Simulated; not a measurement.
# Rh2YSi2, RPBE with spin-orbit coupling: a self-consistent calculation at fixed positions

Program: an electronic-structure code (development build), plane waves with its own PAW datasets. The cell is strained, with displaced atoms. It was generated, and needn't be a real material.

## Input

Lengths are in Å, energies in eV and positions fractional. Keys for the starting density, mixing and convergence are left out.

```yaml
crystal:
  lattice:
    - [0.083117, 4.115949, -0.035926]
    - [4.21153, 0.083117, 0.027053]
    - [2.114036, 2.143738, -5.010194]
  atoms:
    - { symbol: Rh, position: [0.760827, 0.249888, 0.506576] }
    - { symbol: Rh, position: [0.219572, 0.788968, 0.489019] }
    - { symbol: "Y", position: [0.014069, 0.031515, 0.99071] }
    - { symbol: Si, position: [0.372501, 0.345848, 0.267616] }
    - { symbol: Si, position: [0.664394, 0.622283, 0.74692] }
kpoints:
  mp_grid: { grid: [5, 5, 4], shift: [0.5, 0.0, 0.5] }
magnetization:
  noncollinear: true
  spin_orbit: true
scf:
  occupations: { method: fermi_dirac }
hamiltonian:
  pseudopotentials: { kind: paw_fr }
  xc: rpbe
basis:
  ecutwfc: 420
```

## Result

- Free energy: -17962.8930 eV per cell, -3592.5786 eV per atom (its zero depends on the PAW datasets)
- Energy extrapolated to zero smearing: -17962.8463 eV per cell
- Valence electrons: 53
- k-points at the start of the run: 50
- Spin: spinor wavefunctions, with every site's spin moment under 0.01 μB

Electrons near each atom are the smooth valence density's integral over a sphere (radii in Å: Rh 1.40, Y 1.40, Si 1.40). The spheres may overlap, only waves up to 11 Å⁻¹ are summed, and the values aren't ionic charges.

| Atom | Electrons |
|---|---|
| Rh 1 | 16.54 |
| Rh 2 | 16.65 |
| Y 3 | 8.79 |
| Si 4 | 3.91 |
| Si 5 | 3.87 |

Long-wave Fourier components of the smooth valence density, as its integral over the cell times exp(-iG·r), in electrons:

| h k l | d, Å | Re | Im |
|---|---|---|---|
| 0 0 1 | 5.005 | -20.8 | 0.09 |
| 0 1 0 | 3.899 | 7.33 | -1.98 |
| 0 1 1 | 3.861 | 2.22 | -0.92 |
| 1 0 1 | 3.829 | -0.79 | -0.10 |
| 1 0 0 | 3.781 | 7.66 | -0.12 |
| 1 1 1 | 3.002 | -14.3 | -0.31 |
| 1 -1 0 | 2.884 | -13.0 | -3.61 |
| 0 1 -1 | 2.632 | 2.03 | -0.51 |
| 1 0 2 | 2.614 | 9.74 | 0.32 |
| 0 1 2 | 2.598 | 5.51 | -0.34 |
| 1 1 2 | 2.579 | 22.7 | -1.35 |
| 1 1 0 | 2.571 | 22.2 | -2.32 |
| 1 0 -1 | 2.569 | 3.83 | -0.77 |
| 1 -1 1 | 2.523 | 20.9 | 4.12 |

This state isn't known to be the ground state.
